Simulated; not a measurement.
# Ge, HSE06: a self-consistent calculation at fixed positions

Program: an electronic-structure code (development build), plane waves with its own PAW datasets. The system is an isolated atom, molecule or cluster in a periodic box.

## Input

Lengths are in Å, energies in eV and positions fractional. Keys for the starting density, mixing and convergence are left out.

```yaml
crystal:
  lattice:
    - [7.31194, 0.0, 0.0]
    - [0.0, 7.31194, 0.0]
    - [0.0, 0.0, 7.31194]
  atoms:
    - { symbol: Ge, position: [0.5, 0.5, 0.5], spin: 2.0 }
kpoints:
  mp_grid: { grid: [1, 1, 1], shift: [0, 0, 0] }
magnetization:
  spin_polarized: true
scf:
  occupations: { method: fermi_dirac, width: 0.0106 }
hamiltonian:
  pseudopotentials: { kind: paw }
  xc: hse06
basis:
  ecutwfc: 420
```

## Result

- Free energy: -4292.0801 eV per cell, -4292.0801 eV per atom (its zero depends on the PAW datasets)
- Energy extrapolated to zero smearing: -4292.0801 eV per cell
- Valence electrons: 14
- k-points at the start of the run: 1
- Spin: collinear
- Total spin moment of the cell: about 2.0 μB

Electrons near each atom are the smooth valence density's integral over a sphere (radii in Å: Ge 1.40). The spheres may overlap, only waves up to 11 Å⁻¹ are summed, and the values aren't ionic charges. The spin moments are the program's own, from other spheres that don't overlap.

| Atom | Electrons | Spin moment, μB |
|---|---|---|
| Ge 1 | 12.32 | 1.98 |

Long-wave Fourier components of the smooth valence density, as its integral over the cell times exp(-iG·r), in electrons:

| h k l | d, Å | Re | Im |
|---|---|---|---|
| 0 0 1 | 7.312 | -12.9 | 0.00 |
| 0 1 0 | 7.312 | -12.9 | 0.00 |
| 1 0 0 | 7.312 | -12.9 | 0.00 |
| 0 1 1 | 5.170 | 12.1 | 0.00 |
| 0 1 -1 | 5.170 | 11.8 | 0.00 |
| 1 0 1 | 5.170 | 12.1 | 0.00 |
| 1 0 -1 | 5.170 | 11.8 | 0.00 |
| 1 1 0 | 5.170 | 12.1 | 0.00 |
| 1 -1 0 | 5.170 | 11.8 | 0.00 |
| 1 1 1 | 4.222 | -11.6 | 0.00 |
| 1 1 -1 | 4.222 | -11.1 | 0.00 |
| 1 -1 1 | 4.222 | -11.1 | 0.00 |
| 1 -1 -1 | 4.222 | -11.1 | 0.00 |
| 0 0 2 | 3.656 | 10.6 | 0.00 |

This state isn't known to be the ground state.
